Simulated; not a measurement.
# SrBi2O6, Hartree-Fock: a self-consistent calculation at fixed positions

Program: an electronic-structure code (development build), plane waves with its own PAW datasets. The cell matches entry 1544910 of the Crystallography Open Database, at 1.015 times its volume per atom.

## Input

Lengths are in Å, energies in eV and positions fractional. Keys for the starting density, mixing and convergence are left out.

```yaml
crystal:
  lattice:
    - [2.783673, 4.821463, 0.0]
    - [-2.783673, 4.821463, 0.0]
    - [0.0, 0.0, 5.365778]
  atoms:
    - { symbol: Sr, position: [0.0, 0.0, 0.0] }
    - { symbol: Bi, position: [0.33333, 0.33334, 0.5] }
    - { symbol: Bi, position: [0.66667, 0.66666, 0.5] }
    - { symbol: O, position: [0.6278, 0.3722, 0.2764] }
    - { symbol: O, position: [0.0, 0.6278, 0.2764] }
    - { symbol: O, position: [0.3722, 0.0, 0.2764] }
    - { symbol: O, position: [0.0, 0.3722, 0.7236] }
    - { symbol: O, position: [0.3722, 0.6278, 0.7236] }
    - { symbol: O, position: [0.6278, 0.0, 0.7236] }
kpoints:
  mp_grid: { grid: [2, 2, 2], shift: [0, 0, 0] }
magnetization:
  spin_polarized: false
scf:
  occupations: { method: fermi_dirac, width: 0.0114 }
hamiltonian:
  pseudopotentials: { kind: paw }
  xc: hf
basis:
  ecutwfc: 420
```

## Result

The hybrid ran on the mesh above. Its free energy and density were then corrected to a 4×4×4 mesh, by adding the change that a PBE run showed between the two meshes.

- Free energy: -31374.6425 eV per cell, -3486.0714 eV per atom (its zero depends on the PAW datasets)
- Valence electrons: 76
- k-points at the start of the run: 4
- Spin: not polarised

Electrons near each atom are the smooth valence density's integral over a sphere (radii in Å: Sr 1.40, Bi 1.40, O 0.95). The spheres may overlap, only waves up to 11 Å⁻¹ are summed, and the values aren't ionic charges.

| Atom | Electrons |
|---|---|
| Sr 1 | 7.95 |
| Bi 2 | 12.84 |
| Bi 3 | 12.84 |
| O 4 | 5.76 |
| O 5 | 5.76 |
| O 6 | 5.76 |
| O 7 | 5.76 |
| O 8 | 5.76 |
| O 9 | 5.76 |

Long-wave Fourier components of the smooth valence density, as its integral over the cell times exp(-iG·r), in electrons:

| h k l | d, Å | Re | Im |
|---|---|---|---|
| 0 0 1 | 5.366 | -21.1 | 0.00 |
| 0 1 0 | 4.822 | -8.29 | 0.00 |
| 1 0 0 | 4.822 | -8.29 | 0.00 |
| 1 1 0 | 4.822 | -8.29 | 0.00 |
| 0 1 1 | 3.586 | 15.2 | 0.00 |
| 0 1 -1 | 3.586 | 15.2 | 0.00 |
| 1 0 1 | 3.586 | 15.2 | 0.00 |
| 1 0 -1 | 3.586 | 15.2 | 0.00 |
| 1 1 1 | 3.586 | 15.2 | 0.00 |
| 1 1 -1 | 3.586 | 15.2 | 0.00 |
| 1 2 0 | 2.784 | 6.05 | 0.00 |
| 1 -1 0 | 2.784 | 6.05 | 0.00 |
| 2 1 0 | 2.784 | 6.05 | 0.00 |
| 0 0 2 | 2.683 | -6.01 | 0.00 |

This state isn't known to be the ground state.
